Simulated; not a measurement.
# Ca4Au4Bi2, a composed functional: a self-consistent calculation at fixed positions

Program: an electronic-structure code (development build), plane waves with its own PAW datasets. The cell is a known structure type with other elements put in, then strained and with its atoms displaced. It was generated, and needn't be a real material.

## Input

Lengths are in Å, energies in eV and positions fractional. Keys for the starting density, mixing and convergence are left out.

```yaml
crystal:
  lattice:
    - [7.85082, -0.035218, -0.109313]
    - [-0.035218, 7.915358, 0.035697]
    - [-0.052024, 0.016989, 3.732942]
  atoms:
    - { symbol: Ca, position: [0.160833, 0.702861, 0.568543] }
    - { symbol: Ca, position: [0.325506, 0.162789, 0.405653] }
    - { symbol: Ca, position: [0.845867, 0.2689, 0.412513] }
    - { symbol: Ca, position: [0.699086, 0.84646, 0.566666] }
    - { symbol: Au, position: [0.674145, 0.100938, 0.993616] }
    - { symbol: Au, position: [0.844999, 0.647637, 0.926246] }
    - { symbol: Au, position: [0.385272, 0.872784, 0.067088] }
    - { symbol: Au, position: [0.136242, 0.368655, 0.021748] }
    - { symbol: Bi, position: [0.980666, 0.960119, 0.029388] }
    - { symbol: Bi, position: [0.493577, 0.505344, 0.891137] }
kpoints:
  mp_grid: { grid: [3, 3, 5], shift: [0.5, 0.0, 0.5] }
magnetization:
  spin_polarized: false
scf:
  occupations: { method: fermi_dirac }
  lower_state_search: "off"
hamiltonian:
  pseudopotentials: { kind: paw }
  xc: { exchange: r2scan, correlation: pbe }
basis:
  ecutwfc: 500
```

## Result

- Free energy: -84754.9405 eV per cell, -8475.4940 eV per atom (its zero depends on the PAW datasets)
- Energy extrapolated to zero smearing: -84754.8686 eV per cell
- Valence electrons: 146
- k-points at the start of the run: 23
- Spin: not polarised

Electrons near each atom are the smooth valence density's integral over a sphere (radii in Å: Ca 1.40, Au 1.40, Bi 1.40). The spheres may overlap, only waves up to 11 Å⁻¹ are summed, and the values aren't ionic charges.

| Atom | Electrons |
|---|---|
| Ca 1 | 8.55 |
| Ca 2 | 8.57 |
| Ca 3 | 8.68 |
| Ca 4 | 8.95 |
| Au 5 | 18.15 |
| Au 6 | 18.06 |
| Au 7 | 17.97 |
| Au 8 | 17.93 |
| Bi 9 | 13.16 |
| Bi 10 | 12.83 |

Long-wave Fourier components of the smooth valence density, as its integral over the cell times exp(-iG·r), in electrons:

| h k l | d, Å | Re | Im |
|---|---|---|---|
| 0 1 0 | 7.915 | 9.68 | 6.55 |
| 1 0 0 | 7.848 | 2.99 | 6.71 |
| 1 -1 0 | 5.598 | -5.54 | 9.97 |
| 1 1 0 | 5.549 | -11.9 | 6.50 |
| 0 2 0 | 3.957 | -0.13 | 3.62 |
| 2 0 0 | 3.924 | -8.60 | 6.59 |
| 0 0 1 | 3.732 | 46.5 | 1.84 |
| 1 -2 0 | 3.546 | -35.2 | -0.17 |
| 2 -1 0 | 3.528 | 12.3 | 0.61 |
| 1 2 0 | 3.521 | 15.5 | 3.99 |
| 2 1 0 | 3.504 | -22.3 | 9.19 |
| 1 0 -1 | 3.407 | 10.5 | 5.02 |
| 0 1 1 | 3.387 | -11.4 | -11.0 |
| 0 1 -1 | 3.364 | 13.3 | 16.1 |

This state isn't known to be the ground state.
